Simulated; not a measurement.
# Ba2P2Ag2, a composed functional: a self-consistent calculation at fixed positions

Program: an electronic-structure code (development build), plane waves with its own PAW datasets. The cell matches entry 7209317 of the Crystallography Open Database, at 1.024 times its volume per atom.

## Input

Lengths are in Å, energies in eV and positions fractional. Keys for the starting density, mixing and convergence are left out.

```yaml
crystal:
  lattice:
    - [2.265734, 3.924366, 0.0]
    - [-2.265734, 3.924366, 0.0]
    - [0.0, 0.0, 8.897641]
  atoms:
    - { symbol: Ba, position: [0.0, 0.0, 0.0] }
    - { symbol: Ba, position: [0.0, 0.0, 0.5] }
    - { symbol: P, position: [0.3333, 0.3334, 0.25] }
    - { symbol: P, position: [0.6666, 0.6667, 0.75] }
    - { symbol: Ag, position: [0.3333, 0.3334, 0.75] }
    - { symbol: Ag, position: [0.6666, 0.6667, 0.25] }
kpoints:
  mp_grid: { grid: [5, 5, 2], shift: [0.0, 0.0, 0.0] }
magnetization:
  spin_polarized: false
scf:
  occupations: { method: gaussian, width: 0.0958 }
  lower_state_search: "off"
hamiltonian:
  pseudopotentials: { kind: paw }
  xc: { exchange: rpw86, correlation: lyp }
basis:
  ecutwfc: 420
```

## Result

- Free energy: -28812.0166 eV per cell, -4802.0028 eV per atom (its zero depends on the PAW datasets)
- Energy extrapolated to zero smearing: -28812.0165 eV per cell
- Valence electrons: 68
- k-points at the start of the run: 18
- Spin: not polarised

Electrons near each atom are the smooth valence density's integral over a sphere (radii in Å: Ba 1.40, P 1.39, Ag 1.40). The spheres may overlap, only waves up to 11 Å⁻¹ are summed, and the values aren't ionic charges.

| Atom | Electrons |
|---|---|
| Ba 1 | 7.37 |
| Ba 2 | 7.37 |
| P 3 | 4.50 |
| P 4 | 4.50 |
| Ag 5 | 18.15 |
| Ag 6 | 18.15 |

Long-wave Fourier components of the smooth valence density, as its integral over the cell times exp(-iG·r), in electrons:

| h k l | d, Å | Re | Im |
|---|---|---|---|
| 0 0 2 | 4.449 | -26.2 | 0.00 |
| 1 0 0 | 3.924 | -7.60 | -0.01 |
| 0 1 0 | 3.924 | -7.60 | 0.01 |
| 1 1 0 | 3.924 | -7.59 | 0.00 |
| 1 0 1 | 3.591 | 20.0 | 0.01 |
| 1 0 -1 | 3.591 | -20.0 | -0.01 |
| 0 1 1 | 3.591 | 20.0 | -0.01 |
| 0 1 -1 | 3.591 | -20.0 | 0.01 |
| 1 1 1 | 3.591 | -20.0 | 0.00 |
| 1 1 -1 | 3.591 | 20.0 | 0.00 |
| 1 0 2 | 2.943 | 20.9 | 0.00 |
| 1 0 -2 | 2.943 | 20.9 | 0.00 |
| 0 1 2 | 2.943 | 20.9 | 0.00 |
| 0 1 -2 | 2.943 | 20.9 | 0.00 |

This state isn't known to be the ground state.
